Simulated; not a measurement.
# Pt4Co3Ir, r2SCAN: a self-consistent calculation at fixed positions

Program: an electronic-structure code (development build), plane waves with its own PAW datasets. The cell is a crystal's, with a point defect. It was generated, and needn't be a real material.

## Input

Lengths are in Å, energies in eV and positions fractional. Keys for the starting density, mixing and convergence are left out.

```yaml
crystal:
  lattice:
    - [5.343722, 0.003832, 0.021708]
    - [0.003832, 5.358856, 0.035523]
    - [0.014859, 0.024315, 3.641163]
  atoms:
    - { symbol: Pt, position: [0.282758, 0.278855, 0.502129] }
    - { symbol: Pt, position: [0.24403, 0.753217, 0.488333] }
    - { symbol: Pt, position: [0.754838, 0.251364, 0.47455] }
    - { symbol: Pt, position: [0.741623, 0.732088, 0.528539] }
    - { symbol: Co, position: [0.024872, 0.995853, 0.010554] }
    - { symbol: Co, position: [0.986208, 0.472062, 0.969229] }
    - { symbol: Ir, position: [0.486682, 0.992877, 0.001192] }
    - { symbol: Co, position: [0.502554, 0.483112, 0.988866] }
kpoints:
  mp_grid: { grid: [4, 4, 5], shift: [0.5, 0.0, 0.0] }
magnetization:
  spin_polarized: false
scf:
  occupations: { method: gaussian, width: 0.1301 }
  lower_state_search: "off"
hamiltonian:
  pseudopotentials: { kind: paw }
  xc: r2scan
basis:
  ecutwfc: 500
```

## Result

- Free energy: -77487.9448 eV per cell, -9685.9931 eV per atom (its zero depends on the PAW datasets)
- Energy extrapolated to zero smearing: -77487.8752 eV per cell
- Valence electrons: 140
- k-points at the start of the run: 40
- Spin: not polarised

Electrons near each atom are the smooth valence density's integral over a sphere (radii in Å: Pt 1.40, Co 1.39, Ir 1.40). The spheres may overlap, only waves up to 11 Å⁻¹ are summed, and the values aren't ionic charges.

| Atom | Electrons |
|---|---|
| Pt 1 | 17.43 |
| Pt 2 | 17.35 |
| Pt 3 | 17.36 |
| Pt 4 | 17.28 |
| Co 5 | 16.90 |
| Co 6 | 16.98 |
| Ir 7 | 16.31 |
| Co 8 | 17.19 |

Long-wave Fourier components of the smooth valence density, as its integral over the cell times exp(-iG·r), in electrons:

| h k l | d, Å | Re | Im |
|---|---|---|---|
| 0 1 0 | 5.359 | -5.10 | -3.11 |
| 1 0 0 | 5.344 | -1.91 | -1.68 |
| 1 1 0 | 3.786 | 3.48 | -3.25 |
| 1 -1 0 | 3.781 | 1.69 | -5.03 |
| 0 0 1 | 3.641 | 2.51 | 2.10 |
| 0 1 1 | 3.030 | -1.30 | -7.25 |
| 1 0 1 | 3.020 | 3.07 | -0.90 |
| 1 0 -1 | 2.998 | 5.54 | -2.03 |
| 0 1 -1 | 2.993 | 2.99 | 1.65 |
| 0 2 0 | 2.679 | 5.50 | 9.83 |
| 2 0 0 | 2.672 | 5.70 | 2.20 |
| 1 1 1 | 2.644 | 3.32 | -12.5 |
| 1 -1 -1 | 2.627 | 3.19 | -3.63 |
| 1 -1 1 | 2.618 | 2.92 | 0.13 |

This state isn't known to be the ground state.
